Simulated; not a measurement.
# Ag2Se6Yb2, r2SCAN +U: a self-consistent calculation at fixed positions

Program: an electronic-structure code (development build), plane waves with its own PAW datasets. The cell is a known structure type with other elements put in, at an estimated volume. It was generated, and needn't be a real material.

## Input

Lengths are in Å, energies in eV and positions fractional. Keys for the starting density, mixing and convergence are left out.

```yaml
crystal:
  lattice:
    - [3.650879, 0.0, 0.0]
    - [1.82544, -7.603952, 0.0]
    - [0.0, 0.0, -8.380744]
  atoms:
    - { symbol: Ag, position: [0.998, 0.004, 0.75] }
    - { symbol: Ag, position: [0.002, 0.996, 0.25] }
    - { symbol: Se, position: [0.893, 0.214, 0.015] }
    - { symbol: Se, position: [0.107, 0.786, 0.515] }
    - { symbol: Se, position: [0.675, 0.65, 0.836] }
    - { symbol: Se, position: [0.325, 0.35, 0.336] }
    - { symbol: Yb, position: [0.2621, 0.4758, 0.012] }
    - { symbol: Yb, position: [0.7379, 0.5242, 0.512] }
    - { symbol: Se, position: [0.668, 0.664, 0.186] }
    - { symbol: Se, position: [0.332, 0.336, 0.686] }
kpoints:
  mp_grid: { grid: [5, 3, 2], shift: [0.0, 0.5, 0.0] }
magnetization:
  spin_polarized: false
scf:
  occupations: { method: gaussian, width: 0.2478 }
hamiltonian:
  pseudopotentials: { kind: paw }
  xc: r2scan
  hubbard:
    projectors: all-electron-ortho-atomic
    sites: [{ species: Yb, l: f, u_eff: 2.03 }]
basis:
  ecutwfc: 500
```

## Result

- Free energy: -75693.2788 eV per cell, -7569.3279 eV per atom (its zero depends on the PAW datasets)
- Energy extrapolated to zero smearing: -75693.1395 eV per cell
- Valence electrons: 182
- k-points at the start of the run: 16
- Spin: not polarised

Electrons near each atom are the smooth valence density's integral over a sphere (radii in Å: Ag 1.40, Se 1.40, Yb 1.40). The spheres may overlap, only waves up to 11 Å⁻¹ are summed, and the values aren't ionic charges.

| Atom | Electrons |
|---|---|
| Ag 1 | 17.88 |
| Ag 2 | 17.88 |
| Se 3 | 15.08 |
| Se 4 | 15.08 |
| Se 5 | 15.01 |
| Se 6 | 15.01 |
| Yb 7 | 22.30 |
| Yb 8 | 22.30 |
| Se 9 | 14.98 |
| Se 10 | 14.98 |

Eigenvalues of the Hubbard occupation matrices (for one spin):

- Yb 7 4f: 0.94 0.94 0.96 0.96 0.98 0.99 1.00
- Yb 8 4f: 0.94 0.94 0.96 0.96 0.98 0.99 1.00

Long-wave Fourier components of the smooth valence density, as its integral over the cell times exp(-iG·r), in electrons:

| h k l | d, Å | Re | Im |
|---|---|---|---|
| 0 1 0 | 7.604 | -34.9 | 0.00 |
| 0 1 1 | 5.631 | 0.44 | -12.6 |
| 0 1 -1 | 5.631 | -0.44 | -12.6 |
| 0 0 2 | 4.190 | 3.15 | -6.47 |
| 0 2 0 | 3.802 | 22.8 | 0.00 |
| 0 1 2 | 3.670 | -43.4 | 0.75 |
| 0 1 -2 | 3.670 | -43.4 | -0.75 |
| 1 0 0 | 3.550 | 21.4 | 0.00 |
| 1 1 0 | 3.550 | 21.4 | 0.00 |
| 0 2 1 | 3.462 | 1.31 | -19.5 |
| 0 2 -1 | 3.462 | -1.31 | -19.5 |
| 1 0 1 | 3.269 | -0.74 | -1.70 |
| 1 0 -1 | 3.269 | 0.74 | -1.70 |
| 1 1 1 | 3.269 | 0.74 | 1.70 |

This state isn't known to be the ground state.
